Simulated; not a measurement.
# SrCd2Sb2, PBE with spin-orbit coupling: a self-consistent calculation at fixed positions

Program: an electronic-structure code (development build), plane waves with its own PAW datasets. The cell is strained, with displaced atoms. It was generated, and needn't be a real material.

## Input

Lengths are in Å, energies in eV and positions fractional. Keys for the starting density, mixing and convergence are left out.

```yaml
crystal:
  lattice:
    - [2.446768, 4.034088, 0.164558]
    - [-2.433825, 4.026615, 0.026446]
    - [0.229415, 0.183178, 7.812799]
  atoms:
    - { symbol: Sr, position: [0.978916, 0.021738, 0.990272] }
    - { symbol: Cd, position: [0.309691, 0.34698, 0.629872] }
    - { symbol: Cd, position: [0.676147, 0.681242, 0.372079] }
    - { symbol: Sb, position: [0.296244, 0.36875, 0.23939] }
    - { symbol: Sb, position: [0.693186, 0.674072, 0.754284] }
kpoints:
  mp_grid: { grid: [4, 4, 3], shift: [0.5, 0.0, 0.5] }
magnetization:
  noncollinear: true
  spin_orbit: true
scf:
  occupations: { method: fermi_dirac }
hamiltonian:
  pseudopotentials: { kind: paw_fr }
  xc: pbe
basis:
  ecutwfc: 420
```

## Result

- Free energy: -33035.2390 eV per cell, -6607.0478 eV per atom (its zero depends on the PAW datasets)
- Energy extrapolated to zero smearing: -33035.2373 eV per cell
- Valence electrons: 80
- k-points at the start of the run: 24
- Spin: spinor wavefunctions, with every site's spin moment under 0.01 μB

Electrons near each atom are the smooth valence density's integral over a sphere (radii in Å: Sr 1.40, Cd 1.40, Sb 1.40). The spheres may overlap, only waves up to 11 Å⁻¹ are summed, and the values aren't ionic charges.

| Atom | Electrons |
|---|---|
| Sr 1 | 8.02 |
| Cd 2 | 18.70 |
| Cd 3 | 18.69 |
| Sb 4 | 13.20 |
| Sb 5 | 13.23 |

Long-wave Fourier components of the smooth valence density, as its integral over the cell times exp(-iG·r), in electrons:

| h k l | d, Å | Re | Im |
|---|---|---|---|
| 0 0 1 | 7.797 | -15.9 | 0.69 |
| 1 0 0 | 4.172 | -13.9 | 0.02 |
| 0 1 0 | 4.168 | -22.3 | 2.28 |
| 1 1 0 | 4.027 | -25.4 | 2.11 |
| 0 0 2 | 3.898 | -17.0 | -0.09 |
| 1 0 1 | 3.797 | 14.2 | 1.15 |
| 0 1 -1 | 3.714 | 13.3 | -2.94 |
| 1 1 1 | 3.648 | 16.2 | -0.71 |
| 0 1 1 | 3.638 | 17.4 | -1.20 |
| 1 0 -1 | 3.571 | 13.1 | 0.07 |
| 1 1 -1 | 3.511 | 18.1 | 0.56 |
| 1 0 2 | 2.959 | -15.4 | 0.67 |
| 0 1 -2 | 2.883 | 38.5 | -4.85 |
| 1 1 2 | 2.869 | 37.5 | -1.41 |

This state isn't known to be the ground state.
